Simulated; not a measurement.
# K3GaF6, PBE: a self-consistent calculation at fixed positions

Program: an electronic-structure code (development build), plane waves with its own PAW datasets. The cell matches entry 2108655 of the Crystallography Open Database, at 1.048 times its volume per atom.

## Input

Lengths are in Å, energies in eV and positions fractional. Keys for the starting density, mixing and convergence are left out.

```yaml
crystal:
  lattice:
    - [0.0, 4.400371, 4.400371]
    - [4.400371, 0.0, 4.400371]
    - [4.400371, 4.400371, 0.0]
  atoms:
    - { symbol: K, position: [0.25, 0.25, 0.25] }
    - { symbol: K, position: [0.75, 0.75, 0.75] }
    - { symbol: K, position: [0.0, 0.0, 0.0] }
    - { symbol: Ga, position: [0.5, 0.5, 0.5] }
    - { symbol: F, position: [0.7098, 0.2902, 0.2902] }
    - { symbol: F, position: [0.2902, 0.7098, 0.2902] }
    - { symbol: F, position: [0.2902, 0.7098, 0.7098] }
    - { symbol: F, position: [0.7098, 0.2902, 0.7098] }
    - { symbol: F, position: [0.2902, 0.2902, 0.7098] }
    - { symbol: F, position: [0.7098, 0.7098, 0.2902] }
kpoints:
  mp_grid: { grid: [4, 4, 4], shift: [0.0, 0.0, 0.0] }
magnetization:
  spin_polarized: false
scf:
  occupations: { method: fermi_dirac, width: 0.1464 }
  lower_state_search: "off"
hamiltonian:
  pseudopotentials: { kind: paw }
  xc: pbe
basis:
  ecutwfc: 420
```

## Result

- Free energy: -13257.4097 eV per cell, -1325.7410 eV per atom (its zero depends on the PAW datasets)
- Energy extrapolated to zero smearing: -13257.4097 eV per cell
- Valence electrons: 82
- k-points at the start of the run: 8
- Spin: not polarised

Electrons near each atom are the smooth valence density's integral over a sphere (radii in Å: K 1.40, Ga 1.40, F 0.96). The spheres may overlap, only waves up to 11 Å⁻¹ are summed, and the values aren't ionic charges.

| Atom | Electrons |
|---|---|
| K 1 | 7.77 |
| K 2 | 7.77 |
| K 3 | 7.92 |
| Ga 4 | 13.96 |
| F 5 | 6.75 |
| F 6 | 6.75 |
| F 7 | 6.75 |
| F 8 | 6.75 |
| F 9 | 6.75 |
| F 10 | 6.75 |

Long-wave Fourier components of the smooth valence density, as its integral over the cell times exp(-iG·r), in electrons:

| h k l | d, Å | Re | Im |
|---|---|---|---|
| 0 0 1 | 5.081 | -13.7 | 0.00 |
| 0 1 0 | 5.081 | -13.7 | 0.00 |
| 1 0 0 | 5.081 | -13.7 | 0.00 |
| 1 1 1 | 5.081 | -13.7 | 0.00 |
| 0 1 1 | 4.400 | 18.3 | 0.00 |
| 1 0 1 | 4.400 | 18.3 | 0.00 |
| 1 1 0 | 4.400 | 18.3 | 0.00 |
| 0 1 -1 | 3.111 | 16.3 | 0.00 |
| 1 0 -1 | 3.111 | 16.3 | 0.00 |
| 1 1 2 | 3.111 | 16.3 | 0.00 |
| 1 2 1 | 3.111 | 16.3 | 0.00 |
| 1 -1 0 | 3.111 | 16.3 | 0.00 |
| 2 1 1 | 3.111 | 16.3 | 0.00 |
| 0 1 2 | 2.654 | -1.95 | 0.00 |

This state isn't known to be the ground state.
